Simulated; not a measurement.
# Al2Nd2, PBE with spin-orbit coupling: a self-consistent calculation at fixed positions

Program: an electronic-structure code (development build), plane waves with its own PAW datasets. The cell matches entry 9008801 of the Crystallography Open Database, at 1.026 times its volume per atom.

## Input

Lengths are in Å, energies in eV and positions fractional. Keys for the starting density, mixing and convergence are left out.

```yaml
crystal:
  lattice:
    - [3.76177982, 3.76177982, 0.0]
    - [3.76177982, -3.76177982, 0.0]
    - [0.0, 0.0, 3.76177982]
  atoms:
    - { symbol: Al, position: [0.0, 0.0, 0.0] }
    - { symbol: Al, position: [0.5, 0.5, 0.0] }
    - { symbol: Nd, position: [0.0, 0.5, 0.5], spin: 3, spin_axis: [0.70711, 0.70711, 0.0] }
    - { symbol: Nd, position: [0.5, 0.0, 0.5], spin: 3, spin_axis: [0.70711, 0.70711, 0.0] }
kpoints:
  mp_grid: { grid: [4, 4, 5], shift: [0.0, 0.0, 0.0] }
magnetization:
  noncollinear: true
  spin_orbit: true
scf:
  occupations: { method: fermi_dirac, width: 0.0182 }
hamiltonian:
  pseudopotentials: { kind: paw_fr }
  xc: pbe
basis:
  ecutwfc: 420
```

## Result

- Free energy: -15752.6014 eV per cell, -3938.1503 eV per atom (its zero depends on the PAW datasets)
- Energy extrapolated to zero smearing: -15752.5941 eV per cell
- Valence electrons: 34
- k-points at the start of the run: 27
- Spin: spinor wavefunctions
- Total spin moment of the cell: about (4.8, 4.8, 0.0) μB

Electrons near each atom are the smooth valence density's integral over a sphere (radii in Å: Al 1.40, Nd 1.40). The spheres may overlap, only waves up to 11 Å⁻¹ are summed, and the values aren't ionic charges. The spin moments are the program's own, under a smooth weight round each atom that overlaps its neighbours', so an atom can show some of a neighbour's spin and they needn't add up to the total.

| Atom | Electrons | Spin moment (x, y, z), μB |
|---|---|---|
| Al 1 | 1.91 | 0.00, 0.00, 0.00 |
| Al 2 | 1.91 | 0.00, 0.00, 0.00 |
| Nd 3 | 11.55 | 2.10, 2.10, 0.00 |
| Nd 4 | 11.55 | 2.10, 2.10, 0.00 |

Long-wave Fourier components of the smooth valence density, as its integral over the cell times exp(-iG·r), in electrons:

| h k l | d, Å | Re | Im |
|---|---|---|---|
| 0 0 1 | 3.762 | -14.6 | 0.00 |
| 1 1 0 | 3.762 | -14.5 | 0.00 |
| 1 -1 0 | 3.762 | -14.5 | 0.00 |
| 0 2 0 | 2.660 | 11.5 | 0.00 |
| 1 1 1 | 2.660 | 11.5 | 0.00 |
| 1 1 -1 | 2.660 | 11.5 | 0.00 |
| 1 -1 1 | 2.660 | 11.5 | 0.00 |
| 1 -1 -1 | 2.660 | 11.5 | 0.00 |
| 2 0 0 | 2.660 | 11.5 | 0.00 |
| 0 2 1 | 2.172 | -8.18 | 0.00 |
| 0 2 -1 | 2.172 | -8.18 | 0.00 |
| 2 0 1 | 2.172 | -8.18 | 0.00 |
| 2 0 -1 | 2.172 | -8.18 | 0.00 |
| 0 0 2 | 1.881 | 5.28 | 0.00 |

A later search on this cell and these settings reached a state 19 meV per atom lower, so the state above isn't the ground state. An open f shell has many self-consistent states, and a run often ends in a higher one.
